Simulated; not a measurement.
# La2Y2Se4O2, PBE: a self-consistent calculation at fixed positions

Program: an electronic-structure code (development build), plane waves with its own PAW datasets. The cell is a known structure type with other elements put in, at an estimated volume. It was generated, and needn't be a real material.

## Input

Lengths are in Å, energies in eV and positions fractional. Keys for the starting density, mixing and convergence are left out.

```yaml
crystal:
  lattice:
    - [4.250271, 0.0, 0.0]
    - [0.0, 4.232206, 0.0]
    - [0.0, 0.0, 13.206886]
  atoms:
    - { symbol: La, position: [0.25, 0.25, 0.0981] }
    - { symbol: La, position: [0.75, 0.75, 0.9019] }
    - { symbol: "Y", position: [0.25, 0.25, 0.6077] }
    - { symbol: "Y", position: [0.75, 0.75, 0.3923] }
    - { symbol: Se, position: [0.25, 0.25, 0.4118] }
    - { symbol: Se, position: [0.75, 0.75, 0.5882] }
    - { symbol: Se, position: [0.25, 0.25, 0.7903] }
    - { symbol: Se, position: [0.75, 0.75, 0.2097] }
    - { symbol: O, position: [0.75, 0.25, 0.0] }
    - { symbol: O, position: [0.25, 0.75, 0.0] }
kpoints:
  mp_grid: { grid: [4, 4, 2], shift: [0.5, 0.5, 0.0] }
magnetization:
  spin_polarized: false
scf:
  occupations: { method: fermi_dirac, width: 0.0165 }
  lower_state_search: "off"
hamiltonian:
  pseudopotentials: { kind: paw }
  xc: pbe
basis:
  ecutwfc: 420
```

## Result

- Free energy: -43226.4043 eV per cell, -4322.6404 eV per atom (its zero depends on the PAW datasets)
- Energy extrapolated to zero smearing: -43226.4043 eV per cell
- Valence electrons: 120
- k-points at the start of the run: 8
- Spin: not polarised

Electrons near each atom are the smooth valence density's integral over a sphere (radii in Å: La 1.40, Y 1.40, Se 1.40, O 0.95). The spheres may overlap, only waves up to 11 Å⁻¹ are summed, and the values aren't ionic charges.

| Atom | Electrons |
|---|---|
| La 1 | 8.14 |
| La 2 | 8.14 |
| Y 3 | 9.03 |
| Y 4 | 9.03 |
| Se 5 | 15.22 |
| Se 6 | 15.22 |
| Se 7 | 15.22 |
| Se 8 | 15.22 |
| O 9 | 5.62 |
| O 10 | 5.62 |

Long-wave Fourier components of the smooth valence density, as its integral over the cell times exp(-iG·r), in electrons:

| h k l | d, Å | Re | Im |
|---|---|---|---|
| 0 0 1 | 13.207 | -6.23 | 0.00 |
| 0 0 2 | 6.603 | 8.45 | 0.00 |
| 0 0 3 | 4.402 | -2.06 | 0.00 |
| 1 0 1 | 4.046 | 13.3 | 0.00 |
| 1 0 -1 | 4.046 | -13.3 | 0.00 |
| 0 1 1 | 4.030 | 13.3 | 0.00 |
| 0 1 -1 | 4.030 | -13.3 | 0.00 |
| 1 0 2 | 3.574 | 11.4 | 0.00 |
| 1 0 -2 | 3.574 | -11.4 | 0.00 |
| 0 1 2 | 3.563 | 11.4 | 0.00 |
| 0 1 -2 | 3.563 | -11.4 | 0.00 |
| 0 0 4 | 3.302 | -9.22 | 0.00 |
| 1 0 3 | 3.058 | -36.7 | 0.00 |
| 1 0 -3 | 3.058 | 36.7 | 0.00 |

This state isn't known to be the ground state.
